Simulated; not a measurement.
# YbC4N4, a composed functional: a self-consistent calculation at fixed positions

Program: an electronic-structure code (development build), plane waves with its own PAW datasets. The system is an isolated atom, molecule or cluster in a periodic box.

## Input

Lengths are in Å, energies in eV and positions fractional. Keys for the starting density, mixing and convergence are left out.

```yaml
crystal:
  lattice:
    - [14.37803, 0.0, 0.0]
    - [0.0, 14.37803, 0.0]
    - [0.0, 0.0, 14.37803]
  atoms:
    - { symbol: Yb, position: [0.5, 0.5, 0.5], spin: 1 }
    - { symbol: C, position: [0.605195268, 0.605195268, 0.605195268] }
    - { symbol: "N", position: [0.651775105, 0.651775105, 0.651775105] }
    - { symbol: C, position: [0.605195268, 0.394804732, 0.394804732] }
    - { symbol: "N", position: [0.651775105, 0.348224895, 0.348224895] }
    - { symbol: C, position: [0.394804732, 0.605195268, 0.394804732] }
    - { symbol: "N", position: [0.348224895, 0.651775105, 0.348224895] }
    - { symbol: C, position: [0.394804732, 0.394804732, 0.605195268] }
    - { symbol: "N", position: [0.348224895, 0.348224895, 0.651775105] }
kpoints:
  mp_grid: { grid: [1, 1, 1], shift: [0, 0, 0] }
magnetization:
  spin_polarized: true
scf:
  occupations: { method: fermi_dirac }
hamiltonian:
  pseudopotentials: { kind: paw }
  xc:
    exchange: hjs_pbesol
    correlation: pbesol
    exx: { coeff: 0.167, omega: 0.227 }
basis:
  ecutwfc: 420
```

## Result

- Free energy: -16193.5704 eV per cell, -1799.2856 eV per atom (its zero depends on the PAW datasets)
- Valence electrons: 60
- k-points at the start of the run: 1
- Spin: collinear
- Total spin moment of the cell: about 2.0 μB

Electrons near each atom are the smooth valence density's integral over a sphere (radii in Å: Yb 1.40, C 1.06, N 1.02). The spheres may overlap, only waves up to 11 Å⁻¹ are summed, and the values aren't ionic charges. The spin moments are the program's own, from other spheres that don't overlap.

| Atom | Electrons | Spin moment, μB |
|---|---|---|
| Yb 1 | 21.57 | 0.83 |
| C 2 | 4.52 | 0.03 |
| N 3 | 5.17 | 0.08 |
| C 4 | 4.52 | 0.03 |
| N 5 | 5.17 | 0.08 |
| C 6 | 4.52 | 0.03 |
| N 7 | 5.17 | 0.08 |
| C 8 | 4.52 | 0.03 |
| N 9 | 5.17 | 0.08 |

Long-wave Fourier components of the smooth valence density, as its integral over the cell times exp(-iG·r), in electrons:

| h k l | d, Å | Re | Im |
|---|---|---|---|
| 0 0 1 | 14.378 | -46.8 | 0.00 |
| 0 1 0 | 14.378 | -46.8 | 0.00 |
| 1 0 0 | 14.378 | -46.8 | 0.00 |
| 0 1 1 | 10.167 | 38.4 | 0.00 |
| 0 1 -1 | 10.167 | 38.4 | 0.00 |
| 1 0 1 | 10.167 | 38.4 | 0.00 |
| 1 0 -1 | 10.167 | 38.4 | 0.00 |
| 1 1 0 | 10.167 | 38.4 | 0.00 |
| 1 -1 0 | 10.167 | 38.4 | 0.00 |
| 1 1 1 | 8.301 | -32.9 | -14.1 |
| 1 1 -1 | 8.301 | -32.9 | 14.1 |
| 1 -1 1 | 8.301 | -32.9 | 14.1 |
| 1 -1 -1 | 8.301 | -32.9 | -14.1 |
| 0 0 2 | 7.189 | 18.7 | 0.00 |

This state isn't known to be the ground state.
